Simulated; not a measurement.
# Mg4H8, a composed functional: a self-consistent calculation at fixed positions

Program: an electronic-structure code (development build), plane waves with its own PAW datasets. The cell is a crystal's, with a point defect. It was generated, and needn't be a real material.

## Input

Lengths are in Å, energies in eV and positions fractional. Keys for the starting density, mixing and convergence are left out.

```yaml
crystal:
  lattice:
    - [4.393499, 0.00447, -0.064527]
    - [0.00447, 4.353488, 0.10223]
    - [-0.085451, 0.135378, 5.878386]
  atoms:
    - { symbol: Mg, position: [0.990263, 0.99164, 0.012195] }
    - { symbol: H, position: [0.012677, 0.016543, 0.500191] }
    - { symbol: Mg, position: [0.50208, 0.498227, 0.253915] }
    - { symbol: Mg, position: [0.518175, 0.484978, 0.751745] }
    - { symbol: Mg, position: [0.308768, 0.304024, 0.010867] }
    - { symbol: H, position: [0.323985, 0.30017, 0.514019] }
    - { symbol: H, position: [0.190358, 0.80507, 0.26291] }
    - { symbol: H, position: [0.190375, 0.812063, 0.739712] }
    - { symbol: H, position: [0.707647, 0.665138, 0.014067] }
    - { symbol: H, position: [0.691588, 0.684674, 0.505814] }
    - { symbol: H, position: [0.810383, 0.195922, 0.268326] }
    - { symbol: H, position: [0.784458, 0.197495, 0.736219] }
kpoints:
  mp_grid: { grid: [4, 4, 3], shift: [0.0, 0.0, 0.0] }
magnetization:
  spin_polarized: false
scf:
  occupations: { method: tetrahedron }
  lower_state_search: "off"
hamiltonian:
  pseudopotentials: { kind: paw }
  xc: { exchange: r2scan, correlation: pbesol }
basis:
  ecutwfc: 500
```

## Result

- Free energy: -7829.3954 eV per cell, -652.4496 eV per atom (its zero depends on the PAW datasets)
- Valence electrons: 48
- k-points at the start of the run: 26
- Spin: not polarised

Electrons near each atom are the smooth valence density's integral over a sphere (radii in Å: Mg 1.40, H 0.66). The spheres may overlap, only waves up to 11 Å⁻¹ are summed, and the values aren't ionic charges.

| Atom | Electrons |
|---|---|
| Mg 1 | 9.36 |
| H 2 | 0.40 |
| Mg 3 | 9.55 |
| Mg 4 | 9.53 |
| Mg 5 | 9.70 |
| H 6 | 0.66 |
| H 7 | 0.66 |
| H 8 | 0.61 |
| H 9 | 0.73 |
| H 10 | 0.68 |
| H 11 | 0.64 |
| H 12 | 0.67 |

Long-wave Fourier components of the smooth valence density, as its integral over the cell times exp(-iG·r), in electrons:

| h k l | d, Å | Re | Im |
|---|---|---|---|
| 0 0 1 | 5.872 | 15.2 | -1.21 |
| 1 0 0 | 4.392 | -10.1 | -5.19 |
| 0 1 0 | 4.350 | -9.99 | -7.47 |
| 0 1 1 | 3.576 | 4.94 | -6.28 |
| 1 0 -1 | 3.567 | 5.84 | -5.35 |
| 1 0 1 | 3.469 | 3.45 | -6.30 |
| 0 1 -1 | 3.420 | 4.20 | -5.49 |
| 1 1 0 | 3.095 | 18.1 | 4.60 |
| 1 -1 0 | 3.086 | 28.9 | -2.29 |
| 0 0 2 | 2.936 | -0.16 | -1.79 |
| 1 -1 -1 | 2.794 | 11.1 | 0.92 |
| 1 1 1 | 2.752 | 1.84 | 4.53 |
| 1 1 -1 | 2.724 | 1.19 | 4.88 |
| 1 -1 1 | 2.673 | 13.5 | -1.39 |

This state isn't known to be the ground state.
